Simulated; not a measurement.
# Cu2Fe2S4Ru, revPBE: a self-consistent calculation at fixed positions

Program: an electronic-structure code (development build), plane waves with its own PAW datasets. The cell is a crystal's, with a point defect. It was generated, and needn't be a real material.

## Input

Lengths are in Å, energies in eV and positions fractional. Keys for the starting density, mixing and convergence are left out.

```yaml
crystal:
  lattice:
    - [-0.031664, 5.474471, -0.059152]
    - [5.519428, -0.031664, 0.02011]
    - [2.724073, 2.77967, -5.365134]
  atoms:
    - { symbol: Cu, position: [0.016683, 0.019818, 0.989375] }
    - { symbol: Cu, position: [0.745741, 0.254345, 0.488856] }
    - { symbol: Fe, position: [0.499752, 0.51594, 0.987481] }
    - { symbol: Fe, position: [0.249443, 0.772078, 0.490248] }
    - { symbol: S, position: [0.378465, 0.365614, 0.76086] }
    - { symbol: S, position: [0.621528, 0.12996, 0.232881] }
    - { symbol: S, position: [0.880031, 0.849509, 0.753761] }
    - { symbol: S, position: [0.118554, 0.611837, 0.270247] }
    - { symbol: Ru, position: [0.506588, 0.996649, 0.007169] }
kpoints:
  mp_grid: { grid: [4, 4, 4], shift: [0.5, 0.5, 0.0] }
magnetization:
  spin_polarized: false
scf:
  occupations: { method: fermi_dirac }
  lower_state_search: "off"
hamiltonian:
  pseudopotentials: { kind: paw }
  xc: revpbe
basis:
  ecutwfc: 420
```

## Result

- Free energy: -31727.9348 eV per cell, -3525.3261 eV per atom (its zero depends on the PAW datasets)
- Energy extrapolated to zero smearing: -31727.7863 eV per cell
- Valence electrons: 110
- k-points at the start of the run: 32
- Spin: not polarised

Electrons near each atom are the smooth valence density's integral over a sphere (radii in Å: Cu 1.40, Fe 1.40, S 1.32, Ru 1.40). The spheres may overlap, only waves up to 11 Å⁻¹ are summed, and the values aren't ionic charges.

| Atom | Electrons |
|---|---|
| Cu 1 | 18.68 |
| Cu 2 | 18.53 |
| Fe 3 | 15.80 |
| Fe 4 | 15.75 |
| S 5 | 5.53 |
| S 6 | 5.63 |
| S 7 | 5.52 |
| S 8 | 5.47 |
| Ru 9 | 15.42 |

Long-wave Fourier components of the smooth valence density, as its integral over the cell times exp(-iG·r), in electrons:

| h k l | d, Å | Re | Im |
|---|---|---|---|
| 0 0 1 | 5.345 | 13.7 | -0.37 |
| 0 1 0 | 4.918 | 16.8 | -3.72 |
| 1 0 1 | 4.915 | -9.97 | -3.08 |
| 0 1 1 | 4.890 | 14.2 | 1.23 |
| 1 0 0 | 4.830 | -10.2 | 1.82 |
| 1 -1 0 | 3.909 | -11.6 | -1.41 |
| 1 1 1 | 3.864 | -11.7 | -2.17 |
| 1 -1 1 | 3.186 | 43.7 | 20.0 |
| 1 1 2 | 3.147 | 43.0 | -8.73 |
| 1 -1 -1 | 3.124 | 42.4 | -10.5 |
| 1 1 0 | 3.116 | 41.5 | 4.98 |
| 1 0 2 | 3.016 | -6.29 | 3.57 |
| 0 1 -1 | 3.003 | 12.4 | 2.70 |
| 0 1 2 | 2.984 | 14.2 | -5.22 |

This state isn't known to be the ground state.
